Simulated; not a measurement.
# Pa4, HSE06 with spin-orbit coupling: a self-consistent calculation at fixed positions

Program: an electronic-structure code (development build), plane waves with its own PAW datasets. The cell is strained, with displaced atoms. It was generated, and needn't be a real material.

## Input

Lengths are in Å, energies in eV and positions fractional. Keys for the starting density, mixing and convergence are left out.

```yaml
crystal:
  lattice:
    - [-3.970167, 0.013368, 3.264334]
    - [3.943657, 0.012424, 3.232136]
    - [-0.000472, 3.969587, 0.015663]
  atoms:
    - { symbol: Pa, position: [0.03944, 0.977067, 0.975414] }
    - { symbol: Pa, position: [0.009452, 0.492747, 0.4839] }
    - { symbol: Pa, position: [0.524059, 0.960815, 0.511192] }
    - { symbol: Pa, position: [0.517733, 0.493944, 0.009557] }
kpoints:
  mp_grid: { grid: [2, 2, 3], shift: [0, 0, 0] }
magnetization:
  noncollinear: true
  spin_orbit: true
scf:
  occupations: { method: fermi_dirac }
hamiltonian:
  pseudopotentials: { kind: paw_fr }
  xc: hse06
basis:
  ecutwfc: 420
```

## Result

The hybrid ran on the mesh above. Its free energy and density were then corrected to a 4×4×5 mesh, by adding the change that a PBE run showed between the two meshes.

- Free energy: -54737.7526 eV per cell, -13684.4381 eV per atom (its zero depends on the PAW datasets)
- Valence electrons: 52
- k-points at the start of the run: 8
- Spin: spinor wavefunctions, with every site's spin moment under 0.01 μB

Electrons near each atom are the smooth valence density's integral over a sphere (radii in Å: Pa 1.40). The spheres may overlap, only waves up to 11 Å⁻¹ are summed, and the values aren't ionic charges.

| Atom | Electrons |
|---|---|
| Pa 1 | 9.85 |
| Pa 2 | 9.85 |
| Pa 3 | 9.87 |
| Pa 4 | 9.86 |

Long-wave Fourier components of the smooth valence density, as its integral over the cell times exp(-iG·r), in electrons:

| h k l | d, Å | Re | Im |
|---|---|---|---|
| 1 0 0 | 5.041 | -0.14 | -0.38 |
| 0 1 0 | 5.001 | -0.35 | 2.71 |
| 0 0 1 | 3.970 | -0.04 | 0.46 |
| 1 -1 0 | 3.957 | -0.03 | -0.28 |
| 1 1 0 | 3.248 | -0.01 | -1.38 |
| 1 0 1 | 3.128 | -0.06 | -0.91 |
| 0 1 1 | 3.118 | -0.20 | 1.42 |
| 1 0 -1 | 3.109 | -0.34 | -1.27 |
| 0 1 -1 | 3.100 | 0.26 | -2.32 |
| 1 -1 1 | 2.803 | 15.2 | -3.56 |
| 1 -1 -1 | 2.802 | 14.9 | -4.49 |
| 1 1 1 | 2.524 | 12.3 | 0.09 |
| 2 0 0 | 2.521 | 11.7 | -3.42 |
| 1 1 -1 | 2.504 | 11.9 | -0.66 |

This state isn't known to be the ground state.
